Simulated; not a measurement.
# ReYO4Bi2, r2SCAN: a self-consistent calculation at fixed positions

Program: an electronic-structure code (development build), plane waves with its own PAW datasets. The cell is a known structure type with other elements put in, then strained and with its atoms displaced. It was generated, and needn't be a real material.

## Input

Lengths are in Å, energies in eV and positions fractional. Keys for the starting density, mixing and convergence are left out.

```yaml
crystal:
  lattice:
    - [3.675255, 0.087513, -0.053059]
    - [0.087513, 3.629384, -0.059469]
    - [-0.125432, -0.140587, 9.125417]
  atoms:
    - { symbol: Re, position: [0.997081, 0.000695, 0.51381] }
    - { symbol: "Y", position: [0.99697, 0.010483, 0.998525] }
    - { symbol: O, position: [0.489697, 0.985769, 0.858128] }
    - { symbol: O, position: [0.015874, 0.500181, 0.860775] }
    - { symbol: O, position: [0.504602, 0.989785, 0.15285] }
    - { symbol: O, position: [0.973857, 0.50142, 0.15506] }
    - { symbol: Bi, position: [0.51025, 0.508477, 0.728688] }
    - { symbol: Bi, position: [0.508116, 0.494276, 0.273425] }
kpoints:
  mp_grid: { grid: [5, 5, 2], shift: [0.0, 0.0, 0.0] }
magnetization:
  spin_polarized: false
scf:
  occupations: { method: fermi_dirac, width: 0.0672 }
  lower_state_search: "off"
hamiltonian:
  pseudopotentials: { kind: paw }
  xc: r2scan
basis:
  ecutwfc: 500
```

## Result

- Free energy: -41833.6437 eV per cell, -5229.2055 eV per atom (its zero depends on the PAW datasets)
- Energy extrapolated to zero smearing: -41833.5974 eV per cell
- Valence electrons: 80
- k-points at the start of the run: 26
- Spin: not polarised

Electrons near each atom are the smooth valence density's integral over a sphere (radii in Å: Re 1.40, Y 1.40, O 0.95, Bi 1.40). The spheres may overlap, only waves up to 11 Å⁻¹ are summed, and the values aren't ionic charges.

| Atom | Electrons |
|---|---|
| Re 1 | 13.18 |
| Y 2 | 9.23 |
| O 3 | 5.84 |
| O 4 | 5.83 |
| O 5 | 5.83 |
| O 6 | 5.84 |
| Bi 7 | 12.89 |
| Bi 8 | 12.98 |

Long-wave Fourier components of the smooth valence density, as its integral over the cell times exp(-iG·r), in electrons:

| h k l | d, Å | Re | Im |
|---|---|---|---|
| 0 0 1 | 9.119 | 6.22 | 0.74 |
| 0 0 2 | 4.560 | -7.99 | -1.06 |
| 1 0 0 | 3.671 | -2.38 | 1.53 |
| 0 1 0 | 3.625 | -2.35 | 0.52 |
| 1 0 -1 | 3.438 | -1.84 | -1.00 |
| 0 1 -1 | 3.405 | 0.23 | -0.82 |
| 1 0 1 | 3.374 | 0.69 | 0.61 |
| 0 1 1 | 3.334 | -1.38 | 1.03 |
| 0 0 3 | 3.040 | -12.9 | 4.36 |
| 1 0 -2 | 2.898 | 25.8 | 0.64 |
| 0 1 -2 | 2.881 | 27.0 | 0.91 |
| 1 0 2 | 2.822 | 28.1 | -2.06 |
| 0 1 2 | 2.796 | 26.3 | -2.15 |
| 1 1 0 | 2.643 | 8.61 | -2.02 |

This state isn't known to be the ground state.
